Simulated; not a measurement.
# K2LiCuF6, r2SCAN: a self-consistent calculation at fixed positions

Program: an electronic-structure code (development build), plane waves with its own PAW datasets. The cell is a known structure type with other elements put in, at an estimated volume. It was generated, and needn't be a real material.

## Input

Lengths are in Å, energies in eV and positions fractional. Keys for the starting density, mixing and convergence are left out.

```yaml
crystal:
  lattice:
    - [0.0, 3.95343834, 3.95343834]
    - [3.95343834, 0.0, 3.95343834]
    - [3.95343834, 3.95343834, 0.0]
  atoms:
    - { symbol: K, position: [0.25, 0.25, 0.25], spin: 0.0 }
    - { symbol: K, position: [0.75, 0.75, 0.75], spin: 0.0 }
    - { symbol: Li, position: [0.5, 0.5, 0.5], spin: 0.0 }
    - { symbol: Cu, position: [0.0, 0.0, 0.0], spin: 1.0 }
    - { symbol: F, position: [0.7689, 0.2311, 0.2311], spin: 0.0 }
    - { symbol: F, position: [0.2311, 0.7689, 0.2311], spin: 0.0 }
    - { symbol: F, position: [0.2311, 0.7689, 0.7689], spin: 0.0 }
    - { symbol: F, position: [0.7689, 0.2311, 0.7689], spin: 0.0 }
    - { symbol: F, position: [0.2311, 0.2311, 0.7689], spin: 0.0 }
    - { symbol: F, position: [0.7689, 0.7689, 0.2311], spin: 0.0 }
kpoints:
  mp_grid: { grid: [4, 4, 4], shift: [0.0, 0.0, 0.0] }
magnetization:
  spin_polarized: true
scf:
  occupations: { method: gaussian, width: 0.01 }
hamiltonian:
  pseudopotentials: { kind: paw }
  xc: r2scan
basis:
  ecutwfc: 500
```

## Result

- Free energy: -14788.4718 eV per cell, -1478.8472 eV per atom (its zero depends on the PAW datasets)
- Energy extrapolated to zero smearing: -14788.4718 eV per cell
- Valence electrons: 82
- k-points at the start of the run: 8
- Spin: collinear
- Total spin moment of the cell: about 2.0 μB

Electrons near each atom are the smooth valence density's integral over a sphere (radii in Å: K 1.40, Li 1.40, Cu 1.40, F 0.96). The spheres may overlap, only waves up to 11 Å⁻¹ are summed, and the values aren't ionic charges. The spin moments are the program's own, from other spheres that don't overlap.

| Atom | Electrons | Spin moment, μB |
|---|---|---|
| K 1 | 7.85 | 0.00 |
| K 2 | 7.85 | 0.00 |
| Li 3 | 2.89 | 0.01 |
| Cu 4 | 20.39 | 1.25 |
| F 5 | 6.76 | 0.12 |
| F 6 | 6.76 | 0.12 |
| F 7 | 6.76 | 0.12 |
| F 8 | 6.76 | 0.12 |
| F 9 | 6.76 | 0.12 |
| F 10 | 6.76 | 0.12 |

Long-wave Fourier components of the smooth valence density, as its integral over the cell times exp(-iG·r), in electrons:

| h k l | d, Å | Re | Im |
|---|---|---|---|
| 1 1 1 | 4.565 | 18.7 | 0.00 |
| 0 1 0 | 4.565 | 18.7 | 0.00 |
| 1 0 0 | 4.565 | 18.7 | 0.00 |
| 0 0 1 | 4.565 | 18.7 | 0.00 |
| 0 1 1 | 3.953 | 18.0 | 0.00 |
| 1 0 1 | 3.953 | 18.0 | 0.00 |
| 1 1 0 | 3.953 | 18.0 | 0.00 |
| 1 1 2 | 2.796 | 14.9 | 0.00 |
| 1 2 1 | 2.796 | 14.9 | 0.00 |
| 1 -1 0 | 2.796 | 14.9 | 0.00 |
| 2 1 1 | 2.796 | 14.9 | 0.00 |
| 0 1 -1 | 2.796 | 14.9 | 0.00 |
| 1 0 -1 | 2.796 | 14.9 | 0.00 |
| 0 1 2 | 2.384 | 9.96 | 0.00 |

This state isn't known to be the ground state.
